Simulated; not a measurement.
# Cl2N2Ca2, PBE: a self-consistent calculation at fixed positions

Program: an electronic-structure code (development build), plane waves with its own PAW datasets. The cell is a known structure type with other elements put in, then strained and with its atoms displaced. It was generated, and needn't be a real material.

## Input

Lengths are in Å, energies in eV and positions fractional. Keys for the starting density, mixing and convergence are left out.

```yaml
crystal:
  lattice:
    - [3.87356, 0.0335, -0.010427]
    - [0.0335, 3.87212, -0.019938]
    - [-0.018546, -0.035462, 6.844409]
  atoms:
    - { symbol: Cl, position: [0.202701, 0.220019, 0.640384] }
    - { symbol: Cl, position: [0.72587, 0.714488, 0.319778] }
    - { symbol: "N", position: [0.703656, 0.25443, 0.992151] }
    - { symbol: "N", position: [0.221384, 0.758327, 0.983058] }
    - { symbol: Ca, position: [0.259022, 0.323433, 0.17718] }
    - { symbol: Ca, position: [0.817597, 0.740248, 0.796171] }
kpoints:
  mp_grid: { grid: [5, 5, 3], shift: [0.5, 0.0, 0.5] }
magnetization:
  spin_polarized: false
scf:
  occupations: { method: cold, width: 0.0528 }
  lower_state_search: "off"
hamiltonian:
  pseudopotentials: { kind: paw }
  xc: pbe
basis:
  ecutwfc: 420
```

## Result

- Free energy: -6561.6485 eV per cell, -1093.6081 eV per atom (its zero depends on the PAW datasets)
- Energy extrapolated to zero smearing: -6561.6485 eV per cell
- Valence electrons: 44
- k-points at the start of the run: 38
- Spin: not polarised

Electrons near each atom are the smooth valence density's integral over a sphere (radii in Å: Cl 1.28, N 1.02, Ca 1.40). The spheres may overlap, only waves up to 11 Å⁻¹ are summed, and the values aren't ionic charges.

| Atom | Electrons |
|---|---|
| Cl 1 | 6.23 |
| Cl 2 | 6.23 |
| N 3 | 4.45 |
| N 4 | 4.54 |
| Ca 5 | 8.83 |
| Ca 6 | 8.84 |

Long-wave Fourier components of the smooth valence density, as its integral over the cell times exp(-iG·r), in electrons:

| h k l | d, Å | Re | Im |
|---|---|---|---|
| 0 0 1 | 6.844 | 9.09 | 0.44 |
| 1 0 0 | 3.873 | 2.68 | -0.58 |
| 0 1 0 | 3.872 | -3.53 | 0.66 |
| 0 0 2 | 3.422 | -5.25 | -1.28 |
| 0 1 -1 | 3.385 | 3.02 | -3.39 |
| 1 0 -1 | 3.378 | 3.73 | -4.81 |
| 1 0 1 | 3.363 | -4.37 | 3.86 |
| 0 1 1 | 3.355 | -5.73 | 3.75 |
| 1 1 0 | 2.762 | -8.97 | 3.13 |
| 1 -1 0 | 2.715 | 9.40 | -1.95 |
| 0 1 -2 | 2.577 | 13.2 | -3.27 |
| 1 1 -1 | 2.571 | 4.49 | 3.65 |
| 1 0 -2 | 2.571 | 8.93 | -2.35 |
| 1 0 2 | 2.558 | -12.3 | -1.70 |

This state isn't known to be the ground state.
